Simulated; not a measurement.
# Cu2P2S2, a composed functional: a self-consistent calculation at fixed positions

Program: an electronic-structure code (development build), plane waves with its own PAW datasets. The cell is a known structure type with other elements put in, at an estimated volume. It was generated, and needn't be a real material.

## Input

Lengths are in Å, energies in eV and positions fractional. Keys for the starting density, mixing and convergence are left out.

```yaml
crystal:
  lattice:
    - [4.70186928, 0.0, 0.0]
    - [0.0, 5.64648916, 0.0]
    - [0.0, 0.0, 3.48129388]
  atoms:
    - { symbol: Cu, position: [0.2806, 0.0, 0.0], spin: 1.0 }
    - { symbol: Cu, position: [0.7194, 0.5, 0.5], spin: 1.0 }
    - { symbol: P, position: [0.0412, 0.374, 0.0], spin: 0.0 }
    - { symbol: P, position: [0.9588, 0.874, 0.5], spin: 0.0 }
    - { symbol: S, position: [0.454, 0.6337, 0.0], spin: 0.0 }
    - { symbol: S, position: [0.546, 0.1337, 0.5], spin: 0.0 }
kpoints:
  mp_grid: { grid: [2, 2, 3], shift: [0, 0, 0] }
magnetization:
  spin_polarized: true
scf:
  occupations: { method: fermi_dirac, width: 0.0256 }
hamiltonian:
  pseudopotentials: { kind: paw }
  xc: { preset: r2scan0, exx: 0.114 }
basis:
  ecutwfc: 500
```

## Result

The hybrid ran on the mesh above. Its free energy and density were then corrected to a 4×3×5 mesh, by adding the change that an r2SCAN run showed between the two meshes.

- Free energy: -16588.9409 eV per cell, -2764.8235 eV per atom (its zero depends on the PAW datasets)
- Valence electrons: 60
- k-points at the start of the run: 8
- Spin: collinear, with every site's spin moment under 0.01 μB

Electrons near each atom are the smooth valence density's integral over a sphere (radii in Å: Cu 1.40, P 1.39, S 1.32). The spheres may overlap, only waves up to 11 Å⁻¹ are summed, and the values aren't ionic charges.

| Atom | Electrons |
|---|---|
| Cu 1 | 19.16 |
| Cu 2 | 19.16 |
| P 3 | 4.31 |
| P 4 | 4.31 |
| S 5 | 5.45 |
| S 6 | 5.45 |

Long-wave Fourier components of the smooth valence density, as its integral over the cell times exp(-iG·r), in electrons:

| h k l | d, Å | Re | Im |
|---|---|---|---|
| 1 0 0 | 4.702 | -8.33 | 0.00 |
| 1 1 0 | 3.613 | 0.56 | -28.7 |
| 1 -1 0 | 3.613 | -0.56 | -28.7 |
| 0 1 1 | 2.963 | 23.3 | 1.44 |
| 0 1 -1 | 2.963 | 23.3 | 1.44 |
| 0 2 0 | 2.823 | 27.8 | -1.73 |
| 1 0 1 | 2.798 | 0.00 | -29.7 |
| 1 0 -1 | 2.798 | 0.00 | -29.7 |
| 1 1 1 | 2.507 | -4.13 | -3.88 |
| 1 1 -1 | 2.507 | -4.13 | -3.88 |
| 1 -1 1 | 2.507 | -4.13 | 3.88 |
| 1 -1 -1 | 2.507 | -4.13 | 3.88 |
| 1 2 0 | 2.420 | -4.62 | 4.87 |
| 1 -2 0 | 2.420 | -4.62 | -4.87 |

This state isn't known to be the ground state.
